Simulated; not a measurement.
# Mo2Te2Co2Ti, PBE: a self-consistent calculation at fixed positions

Program: an electronic-structure code (development build), plane waves with its own PAW datasets. The cell is a crystal's, with a point defect. It was generated, and needn't be a real material.

## Input

Lengths are in Å, energies in eV and positions fractional. Keys for the starting density, mixing and convergence are left out.

```yaml
crystal:
  lattice:
    - [5.546001, 0.059629, 0.0681]
    - [0.057455, 5.345876, -0.070152]
    - [0.114858, -0.122797, 9.299972]
  atoms:
    - { symbol: Mo, position: [0.041838, 0.984134, 0.522699] }
    - { symbol: Mo, position: [0.515249, 0.438612, 0.446709] }
    - { symbol: Te, position: [0.033643, 0.042565, 0.038183] }
    - { symbol: Te, position: [0.406551, 0.467919, 0.985508] }
    - { symbol: Co, position: [0.01315, 0.470579, 0.276703] }
    - { symbol: Co, position: [0.540028, 0.918863, 0.726565] }
    - { symbol: Ti, position: [0.981512, 0.485776, 0.78673] }
kpoints:
  mp_grid: { grid: [3, 4, 2], shift: [0.5, 0.5, 0.5] }
magnetization:
  spin_polarized: false
scf:
  occupations: { method: fermi_dirac }
  lower_state_search: "off"
hamiltonian:
  pseudopotentials: { kind: paw }
  xc: pbe
basis:
  ecutwfc: 420
```

## Result

- Free energy: -36604.2059 eV per cell, -5229.1723 eV per atom (its zero depends on the PAW datasets)
- Energy extrapolated to zero smearing: -36603.7764 eV per cell
- Valence electrons: 106
- k-points at the start of the run: 12
- Spin: not polarised

Electrons near each atom are the smooth valence density's integral over a sphere (radii in Å: Mo 1.40, Te 1.40, Co 1.39, Ti 1.40). The spheres may overlap, only waves up to 11 Å⁻¹ are summed, and the values aren't ionic charges.

| Atom | Electrons |
|---|---|
| Mo 1 | 11.90 |
| Mo 2 | 11.91 |
| Te 3 | 13.86 |
| Te 4 | 13.88 |
| Co 5 | 15.82 |
| Co 6 | 15.76 |
| Ti 7 | 10.22 |

Long-wave Fourier components of the smooth valence density, as its integral over the cell times exp(-iG·r), in electrons:

| h k l | d, Å | Re | Im |
|---|---|---|---|
| 0 0 1 | 9.295 | 1.67 | 6.32 |
| 1 0 0 | 5.544 | 11.9 | -8.38 |
| 0 1 0 | 5.343 | -10.8 | -5.51 |
| 1 0 1 | 4.815 | -2.10 | -26.5 |
| 1 0 -1 | 4.710 | 8.21 | 10.8 |
| 0 1 -1 | 4.687 | 7.87 | -22.6 |
| 0 0 2 | 4.648 | 5.36 | 4.67 |
| 0 1 1 | 4.580 | -14.1 | 15.0 |
| 1 1 0 | 3.890 | 0.68 | -2.79 |
| 1 -1 0 | 3.806 | 6.61 | 10.4 |
| 1 0 2 | 3.606 | -5.77 | -14.9 |
| 1 1 -1 | 3.591 | -0.22 | 12.6 |
| 1 1 1 | 3.586 | 5.30 | -8.21 |
| 1 -1 1 | 3.568 | -0.22 | 2.02 |

This state isn't known to be the ground state.
